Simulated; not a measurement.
# V2F6K2, r2SCAN: a self-consistent calculation at fixed positions

Program: an electronic-structure code (development build), plane waves with its own PAW datasets. The cell is strained, with displaced atoms. It was generated, and needn't be a real material.

## Input

Lengths are in Å, energies in eV and positions fractional. Keys for the starting density, mixing and convergence are left out.

```yaml
crystal:
  lattice:
    - [8.487619, -0.050855, 0.019353]
    - [-0.025427, 4.146158, -0.01329]
    - [0.009677, -0.01329, 4.197038]
  atoms:
    - { symbol: V, position: [0.253092, 0.513893, 0.46576] }
    - { symbol: V, position: [0.738561, 0.474849, 0.466581] }
    - { symbol: F, position: [0.246099, 0.539691, 0.97035] }
    - { symbol: F, position: [0.740268, 0.521687, 0.049022] }
    - { symbol: F, position: [0.009547, 0.474716, 0.514519] }
    - { symbol: F, position: [0.495199, 0.508737, 0.504613] }
    - { symbol: F, position: [0.245994, 0.021907, 0.529879] }
    - { symbol: F, position: [0.724282, 0.973099, 0.485298] }
    - { symbol: K, position: [0.993149, 0.982771, 0.97063] }
    - { symbol: K, position: [0.509266, 0.965144, 0.000533] }
kpoints:
  mp_grid: { grid: [2, 4, 4], shift: [0.0, 0.5, 0.5] }
magnetization:
  spin_polarized: false
scf:
  occupations: { method: fermi_dirac }
  lower_state_search: "off"
hamiltonian:
  pseudopotentials: { kind: paw }
  xc: r2scan
basis:
  ecutwfc: 500
```

## Result

- Free energy: -13785.1565 eV per cell, -1378.5157 eV per atom (its zero depends on the PAW datasets)
- Energy extrapolated to zero smearing: -13784.9016 eV per cell
- Valence electrons: 86
- k-points at the start of the run: 16
- Spin: not polarised

Electrons near each atom are the smooth valence density's integral over a sphere (radii in Å: V 1.40, F 0.96, K 1.40). The spheres may overlap, only waves up to 11 Å⁻¹ are summed, and the values aren't ionic charges.

| Atom | Electrons |
|---|---|
| V 1 | 12.21 |
| V 2 | 12.63 |
| F 3 | 6.74 |
| F 4 | 6.81 |
| F 5 | 6.73 |
| F 6 | 6.75 |
| F 7 | 6.74 |
| F 8 | 6.75 |
| K 9 | 7.81 |
| K 10 | 7.83 |

Long-wave Fourier components of the smooth valence density, as its integral over the cell times exp(-iG·r), in electrons:

| h k l | d, Å | Re | Im |
|---|---|---|---|
| 1 0 0 | 8.487 | -2.28 | 0.04 |
| 2 0 0 | 4.244 | -19.4 | -5.02 |
| 0 0 1 | 4.197 | -19.7 | -2.46 |
| 0 1 0 | 4.146 | -19.5 | 3.32 |
| 1 0 1 | 3.769 | 6.01 | 2.85 |
| 1 0 -1 | 3.755 | -3.23 | -1.07 |
| 1 -1 0 | 3.743 | -0.56 | 3.07 |
| 1 1 0 | 3.708 | 1.41 | -1.04 |
| 2 0 1 | 2.991 | 14.7 | 7.33 |
| 2 -1 0 | 2.984 | 15.4 | 0.55 |
| 2 0 -1 | 2.977 | 15.6 | -3.05 |
| 0 1 -1 | 2.959 | 15.5 | -0.29 |
| 2 1 0 | 2.948 | 15.5 | -0.64 |
| 0 1 1 | 2.940 | 15.5 | 9.50 |

This state isn't known to be the ground state.
